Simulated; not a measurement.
# K2Mn4, PBE: a self-consistent calculation at fixed positions

Program: an electronic-structure code (development build), plane waves with its own PAW datasets. The cell is a known structure type with other elements put in, then strained and with its atoms displaced. It was generated, and needn't be a real material.

## Input

Lengths are in Å, energies in eV and positions fractional. Keys for the starting density, mixing and convergence are left out.

```yaml
crystal:
  lattice:
    - [-0.023287, 4.021109, 4.099378]
    - [4.039936, 0.001811, 4.07428]
    - [4.026814, 3.982889, 0.014933]
  atoms:
    - { symbol: K, position: [0.955875, 0.986892, 0.033247] }
    - { symbol: K, position: [0.231683, 0.238019, 0.254884] }
    - { symbol: Mn, position: [0.662903, 0.598424, 0.626829] }
    - { symbol: Mn, position: [0.08982, 0.653029, 0.643591] }
    - { symbol: Mn, position: [0.595664, 0.658209, 0.143554] }
    - { symbol: Mn, position: [0.619022, 0.120437, 0.65548] }
kpoints:
  mp_grid: { grid: [4, 4, 4], shift: [0.0, 0.0, 0.0] }
magnetization:
  spin_polarized: false
scf:
  occupations: { method: fermi_dirac }
  lower_state_search: "off"
hamiltonian:
  pseudopotentials: { kind: paw }
  xc: pbe
basis:
  ecutwfc: 420
```

## Result

- Free energy: -18659.9431 eV per cell, -3109.9905 eV per atom (its zero depends on the PAW datasets)
- Energy extrapolated to zero smearing: -18659.6543 eV per cell
- Valence electrons: 78
- k-points at the start of the run: 36
- Spin: not polarised

Electrons near each atom are the smooth valence density's integral over a sphere (radii in Å: K 1.40, Mn 1.40). The spheres may overlap, only waves up to 11 Å⁻¹ are summed, and the values aren't ionic charges.

| Atom | Electrons |
|---|---|
| K 1 | 7.96 |
| K 2 | 7.95 |
| Mn 3 | 14.08 |
| Mn 4 | 14.08 |
| Mn 5 | 14.08 |
| Mn 6 | 14.09 |

Long-wave Fourier components of the smooth valence density, as its integral over the cell times exp(-iG·r), in electrons:

| h k l | d, Å | Re | Im |
|---|---|---|---|
| 1 0 0 | 4.700 | -8.33 | 15.1 |
| 1 1 1 | 4.664 | -14.5 | -7.78 |
| 0 1 0 | 4.662 | -8.00 | 13.5 |
| 0 0 1 | 4.641 | -9.54 | 11.4 |
| 1 1 0 | 4.079 | -2.82 | 1.01 |
| 0 1 1 | 4.045 | 4.19 | -1.20 |
| 1 0 1 | 4.001 | -6.94 | 0.32 |
| 1 0 -1 | 2.876 | 9.64 | -3.35 |
| 2 1 1 | 2.870 | 9.70 | 4.38 |
| 1 2 1 | 2.869 | 8.63 | -3.57 |
| 1 -1 0 | 2.857 | 8.80 | -2.95 |
| 0 1 -1 | 2.842 | 9.53 | 1.74 |
| 1 1 2 | 2.832 | 9.26 | -1.19 |
| 2 1 0 | 2.464 | 14.1 | 18.6 |

This state isn't known to be the ground state.
